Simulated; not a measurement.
# Cu2Na2N2, PBE0: a self-consistent calculation at fixed positions

Program: an electronic-structure code (development build), plane waves with its own PAW datasets. The cell is a known structure type with other elements put in, at an estimated volume. It was generated, and needn't be a real material.

## Input

Lengths are in Å, energies in eV and positions fractional. Keys for the starting density, mixing and convergence are left out.

```yaml
crystal:
  lattice:
    - [3.34066922, 0.0, 0.0]
    - [0.0, 3.34066922, 0.0]
    - [0.0, 0.0, 7.07248728]
  atoms:
    - { symbol: Cu, position: [0.0, 0.5, 0.0839], spin: 1.0 }
    - { symbol: Cu, position: [0.5, 0.0, 0.9161], spin: -1.0 }
    - { symbol: Na, position: [0.0, 0.5, 0.6503] }
    - { symbol: Na, position: [0.5, 0.0, 0.3497] }
    - { symbol: "N", position: [0.0, 0.5, 0.33] }
    - { symbol: "N", position: [0.5, 0.0, 0.67] }
kpoints:
  mp_grid: { grid: [3, 3, 2], shift: [0, 0, 0] }
magnetization:
  spin_polarized: true
scf:
  occupations: { method: fermi_dirac }
hamiltonian:
  pseudopotentials: { kind: paw }
  xc: pbe0
basis:
  ecutwfc: 420
```

## Result

The hybrid ran on the mesh above. Its free energy and density were then corrected to a 5×5×3 mesh, by adding the change that a PBE run showed between the two meshes.

- Free energy: -16984.2701 eV per cell, -2830.7117 eV per atom (its zero depends on the PAW datasets)
- Valence electrons: 66
- k-points at the start of the run: 6
- Spin: collinear
- Total spin moment of the cell: about -2.0 μB

Electrons near each atom are the smooth valence density's integral over a sphere (radii in Å: Cu 1.40, Na 1.40, N 1.02). The spheres may overlap, only waves up to 11 Å⁻¹ are summed, and the values aren't ionic charges. The spin moments are the program's own, from other spheres that don't overlap.

| Atom | Electrons | Spin moment, μB |
|---|---|---|
| Cu 1 | 18.94 | -0.10 |
| Cu 2 | 18.94 | -0.10 |
| Na 3 | 8.58 | 0.00 |
| Na 4 | 8.58 | 0.00 |
| N 5 | 4.67 | -0.75 |
| N 6 | 4.67 | -0.75 |

Long-wave Fourier components of the smooth valence density, as its integral over the cell times exp(-iG·r), in electrons:

| h k l | d, Å | Re | Im |
|---|---|---|---|
| 0 0 1 | 7.072 | 16.6 | 0.00 |
| 0 0 2 | 3.536 | 6.75 | 0.00 |
| 0 1 1 | 3.021 | 0.00 | 9.83 |
| 0 1 -1 | 3.021 | 0.00 | -9.83 |
| 1 0 1 | 3.021 | 0.00 | -9.83 |
| 1 0 -1 | 3.021 | 0.00 | 9.83 |
| 0 1 2 | 2.428 | 0.00 | 29.7 |
| 0 1 -2 | 2.428 | 0.00 | -29.7 |
| 1 0 2 | 2.428 | 0.00 | -29.7 |
| 1 0 -2 | 2.428 | 0.00 | 29.7 |
| 1 1 0 | 2.362 | -42.6 | 0.00 |
| 1 -1 0 | 2.362 | -42.6 | 0.00 |
| 0 0 3 | 2.357 | 16.1 | 0.00 |
| 1 1 1 | 2.240 | -12.2 | 0.00 |

This state isn't known to be the ground state.
